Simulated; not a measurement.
# Al2, a composed functional: a self-consistent calculation at fixed positions

Program: an electronic-structure code (development build), plane waves with its own PAW datasets. The cell is a known structure type with other elements put in, then strained and with its atoms displaced. It was generated, and needn't be a real material.

## Input

Lengths are in Å, energies in eV and positions fractional. Keys for the starting density, mixing and convergence are left out.

```yaml
crystal:
  lattice:
    - [2.92587, 0.062211, 0.018294]
    - [-1.409059, 2.381798, -0.048959]
    - [0.028497, -0.071607, 4.468805]
  atoms:
    - { symbol: Al, position: [0.261755, 0.689026, 0.233903] }
    - { symbol: Al, position: [0.793782, 0.411551, 0.784967] }
kpoints:
  mp_grid: { grid: [7, 7, 4], shift: [0.0, 0.0, 0.5] }
magnetization:
  spin_polarized: false
scf:
  occupations: { method: fermi_dirac }
  lower_state_search: "off"
hamiltonian:
  pseudopotentials: { kind: paw }
  xc: { exchange: { slater: 0.36, rpw86: 0.64 }, correlation: lda }
basis:
  ecutwfc: 420
```

## Result

- Free energy: -1087.1062 eV per cell, -543.5531 eV per atom (its zero depends on the PAW datasets)
- Energy extrapolated to zero smearing: -1087.0948 eV per cell
- Valence electrons: 6
- k-points at the start of the run: 98
- Spin: not polarised

Electrons near each atom are the smooth valence density's integral over a sphere (radii in Å: Al 1.40). The spheres may overlap, only waves up to 11 Å⁻¹ are summed, and the values aren't ionic charges.

| Atom | Electrons |
|---|---|
| Al 1 | 2.31 |
| Al 2 | 2.31 |

Long-wave Fourier components of the smooth valence density, as its integral over the cell times exp(-iG·r), in electrons:

| h k l | d, Å | Re | Im |
|---|---|---|---|
| 0 0 1 | 4.467 | 0.51 | -0.03 |
| 1 0 0 | 2.550 | 0.09 | -0.02 |
| 1 -1 0 | 2.453 | -0.24 | -0.03 |
| 0 1 0 | 2.410 | -0.14 | 0.05 |
| 0 0 2 | 2.233 | 0.14 | -0.02 |
| 1 0 -1 | 2.220 | -0.07 | 0.01 |
| 1 0 1 | 2.209 | 0.12 | -0.03 |
| 1 -1 1 | 2.176 | -0.12 | -0.01 |
| 0 1 -1 | 2.151 | 0.11 | -0.03 |
| 1 -1 -1 | 2.125 | 0.09 | 0.02 |
| 0 1 1 | 2.092 | -0.19 | 0.07 |
| 1 0 -2 | 1.685 | -0.03 | 0.00 |
| 1 0 2 | 1.675 | 0.15 | -0.04 |
| 1 -1 2 | 1.675 | -0.30 | -0.01 |

This state isn't known to be the ground state.
